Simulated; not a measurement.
# Rh2Sn, PBE with spin-orbit coupling: a self-consistent calculation at fixed positions

Program: an electronic-structure code (development build), plane waves with its own PAW datasets. The cell is a crystal's, with a point defect. It was generated, and needn't be a real material.

## Input

Lengths are in Å, energies in eV and positions fractional. Keys for the starting density, mixing and convergence are left out.

```yaml
crystal:
  lattice:
    - [0.099355, 3.230989, 3.137022]
    - [3.137096, -0.043442, 3.279819]
    - [3.006953, 3.243642, 0.086702]
  atoms:
    - { symbol: Rh, position: [0.251961, 0.241719, 0.271844], spin: 1, spin_axis: [0.67971, 0.73322, 0.0196] }
    - { symbol: Rh, position: [0.726605, 0.76356, 0.755114], spin: 1, spin_axis: [0.67971, 0.73322, 0.0196] }
    - { symbol: Sn, position: [0.494528, 0.447106, 0.480186] }
kpoints:
  mp_grid: { grid: [5, 5, 5], shift: [0.5, 0.5, 0.5] }
magnetization:
  noncollinear: true
  spin_orbit: true
scf:
  occupations: { method: gaussian, width: 0.0271 }
hamiltonian:
  pseudopotentials: { kind: paw_fr }
  xc: pbe
basis:
  ecutwfc: 420
```

## Result

- Free energy: -18835.2260 eV per cell, -6278.4087 eV per atom (its zero depends on the PAW datasets)
- Energy extrapolated to zero smearing: -18835.2257 eV per cell
- Valence electrons: 48
- k-points at the start of the run: 125
- Spin: spinor wavefunctions, with every site's spin moment under 0.01 μB

Electrons near each atom are the smooth valence density's integral over a sphere (radii in Å: Rh 1.40, Sn 1.40). The spheres may overlap, only waves up to 11 Å⁻¹ are summed, and the values aren't ionic charges.

| Atom | Electrons |
|---|---|
| Rh 1 | 16.13 |
| Rh 2 | 16.10 |
| Sn 3 | 12.52 |

Long-wave Fourier components of the smooth valence density, as the integral over the cell of the density times exp(-iG·r), in electrons:

| h k l | d, Å | Re | Im |
|---|---|---|---|
| 0 1 0 | 3.755 | -7.34 | -3.16 |
| 1 1 1 | 3.689 | -6.75 | -4.52 |
| 0 0 1 | 3.544 | -10.4 | -1.04 |
| 1 0 0 | 3.528 | -11.1 | -0.44 |
| 1 0 1 | 3.259 | -14.0 | 1.80 |
| 1 1 0 | 3.158 | -14.3 | 1.96 |
| 0 1 1 | 3.016 | -14.0 | 5.85 |
| 0 1 -1 | 2.287 | 22.0 | 2.37 |
| 1 2 1 | 2.267 | 20.1 | 3.66 |
| 2 1 1 | 2.249 | 20.9 | 3.55 |
| 1 -1 0 | 2.223 | 21.1 | -0.47 |
| 1 1 2 | 2.204 | 20.0 | 1.60 |
| 1 0 -1 | 2.105 | 19.9 | 1.68 |
| 1 -1 1 | 1.974 | -7.59 | 0.84 |

This state isn't known to be the ground state.
